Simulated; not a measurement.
# Ba2N4, r2SCAN with spin-orbit coupling: a self-consistent calculation at fixed positions

Program: an electronic-structure code (development build), plane waves with its own PAW datasets. The cell matches entry 4327589 of the Crystallography Open Database, at 1.045 times its volume per atom.

## Input

Lengths are in Å, energies in eV and positions fractional. Keys for the starting density, mixing and convergence are left out.

```yaml
crystal:
  lattice:
    - [3.64062, 2.230853, 0.0]
    - [3.64062, -2.230853, 0.0]
    - [1.886181, 0.0, -7.100764]
  atoms:
    - { symbol: Ba, position: [0.2004, 0.7996, 0.75] }
    - { symbol: Ba, position: [0.7996, 0.2004, 0.25] }
    - { symbol: "N", position: [0.4433, 0.1507, 0.9546] }
    - { symbol: "N", position: [0.8493, 0.5567, 0.5454] }
    - { symbol: "N", position: [0.5567, 0.8493, 0.0454] }
    - { symbol: "N", position: [0.1507, 0.4433, 0.4546] }
kpoints:
  mp_grid: { grid: [5, 5, 3], shift: [0.5, 0.5, 0.5] }
magnetization:
  noncollinear: true
  spin_orbit: true
scf:
  occupations: { method: fermi_dirac, width: 0.1095 }
hamiltonian:
  pseudopotentials: { kind: paw_fr }
  xc: r2scan
basis:
  ecutwfc: 500
```

## Result

- Free energy: -13445.1876 eV per cell, -2240.8646 eV per atom (its zero depends on the PAW datasets)
- Energy extrapolated to zero smearing: -13445.1130 eV per cell
- Valence electrons: 40
- k-points at the start of the run: 24
- Spin: spinor wavefunctions, with every site's spin moment under 0.01 μB

Electrons near each atom are the smooth valence density's integral over a sphere (radii in Å: Ba 1.40, N 1.02). The spheres may overlap, only waves up to 11 Å⁻¹ are summed, and the values aren't ionic charges.

| Atom | Electrons |
|---|---|
| Ba 1 | 7.40 |
| Ba 2 | 7.40 |
| N 3 | 5.31 |
| N 4 | 5.31 |
| N 5 | 5.31 |
| N 6 | 5.31 |

Long-wave Fourier components of the smooth valence density, as its integral over the cell times exp(-iG·r), in electrons:

| h k l | d, Å | Re | Im |
|---|---|---|---|
| 0 1 0 | 3.768 | -0.03 | 0.00 |
| 1 0 0 | 3.768 | -0.03 | 0.00 |
| 0 0 2 | 3.550 | 3.58 | 0.00 |
| 0 1 1 | 3.536 | 3.28 | 0.00 |
| 1 0 1 | 3.536 | -3.28 | 0.00 |
| 1 1 0 | 3.519 | -3.45 | 0.00 |
| 0 1 -1 | 3.154 | 16.1 | 0.00 |
| 1 0 -1 | 3.154 | -16.1 | 0.00 |
| 1 1 2 | 2.899 | -19.4 | 0.00 |
| 0 1 2 | 2.782 | 0.30 | 0.00 |
| 1 0 2 | 2.782 | 0.30 | 0.00 |
| 0 1 -2 | 2.423 | -6.65 | 0.00 |
| 1 0 -2 | 2.423 | -6.65 | 0.00 |
| 1 -1 0 | 2.231 | -4.71 | 0.00 |

This state isn't known to be the ground state.
